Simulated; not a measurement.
# Cu2As2O7, r2SCAN: a self-consistent calculation at fixed positions

Program: an electronic-structure code (development build), plane waves with its own PAW datasets. The cell is strained, with displaced atoms. It was generated, and needn't be a real material.

## Input

Lengths are in Å, energies in eV and positions fractional. Keys for the starting density, mixing and convergence are left out.

```yaml
crystal:
  lattice:
    - [3.493671, 4.122924, -0.110948]
    - [3.547678, -4.169238, 0.184398]
    - [1.620074, 0.151985, -4.498307]
  atoms:
    - { symbol: Cu, position: [0.31678, 0.694502, 0.523257] }
    - { symbol: Cu, position: [0.686363, 0.314992, 0.502512] }
    - { symbol: As, position: [0.207658, 0.229919, 0.099956] }
    - { symbol: As, position: [0.787625, 0.797519, 0.907327] }
    - { symbol: O, position: [0.008903, 0.000237, 0.001993] }
    - { symbol: O, position: [0.391137, 0.389843, 0.768322] }
    - { symbol: O, position: [0.597911, 0.609571, 0.234512] }
    - { symbol: O, position: [0.394798, 0.065301, 0.307085] }
    - { symbol: O, position: [0.932149, 0.592868, 0.7032] }
    - { symbol: O, position: [0.616984, 0.931244, 0.694286] }
    - { symbol: O, position: [0.068971, 0.385085, 0.304941] }
kpoints:
  mp_grid: { grid: [4, 4, 4], shift: [0.0, 0.0, 0.0] }
magnetization:
  spin_polarized: false
scf:
  occupations: { method: fermi_dirac, width: 0.0542 }
  lower_state_search: "off"
hamiltonian:
  pseudopotentials: { kind: paw }
  xc: r2scan
basis:
  ecutwfc: 500
```

## Result

- Free energy: -26963.4126 eV per cell, -2451.2193 eV per atom (its zero depends on the PAW datasets)
- Energy extrapolated to zero smearing: -26963.3822 eV per cell
- Valence electrons: 110
- k-points at the start of the run: 36
- Spin: not polarised

Electrons near each atom are the smooth valence density's integral over a sphere (radii in Å: Cu 1.40, As 1.40, O 0.95). The spheres may overlap, only waves up to 11 Å⁻¹ are summed, and the values aren't ionic charges.

| Atom | Electrons |
|---|---|
| Cu 1 | 18.72 |
| Cu 2 | 18.68 |
| As 3 | 17.09 |
| As 4 | 16.46 |
| O 5 | 5.95 |
| O 6 | 5.89 |
| O 7 | 5.83 |
| O 8 | 5.64 |
| O 9 | 5.72 |
| O 10 | 5.74 |
| O 11 | 6.00 |

Long-wave Fourier components of the smooth valence density, as its integral over the cell times exp(-iG·r), in electrons:

| h k l | d, Å | Re | Im |
|---|---|---|---|
| 0 1 0 | 5.276 | -9.00 | -0.59 |
| 1 0 0 | 5.093 | -9.05 | -0.10 |
| 0 0 1 | 4.506 | -13.9 | 2.22 |
| 1 -1 0 | 4.138 | 6.21 | 2.46 |
| 1 0 1 | 4.019 | 6.61 | -1.14 |
| 0 1 1 | 3.865 | 1.42 | -0.42 |
| 1 1 0 | 3.323 | 0.01 | -0.45 |
| 1 1 1 | 3.233 | -51.9 | 4.89 |
| 1 -1 1 | 3.162 | 44.8 | -0.69 |
| 0 1 -1 | 3.110 | 33.2 | 0.40 |
| 1 0 -1 | 2.966 | 31.3 | 0.59 |
| 1 -1 -1 | 2.945 | 44.2 | 3.81 |
| 0 2 0 | 2.638 | -22.8 | 4.42 |
| 1 -2 0 | 2.581 | 24.2 | 1.58 |

This state isn't known to be the ground state.
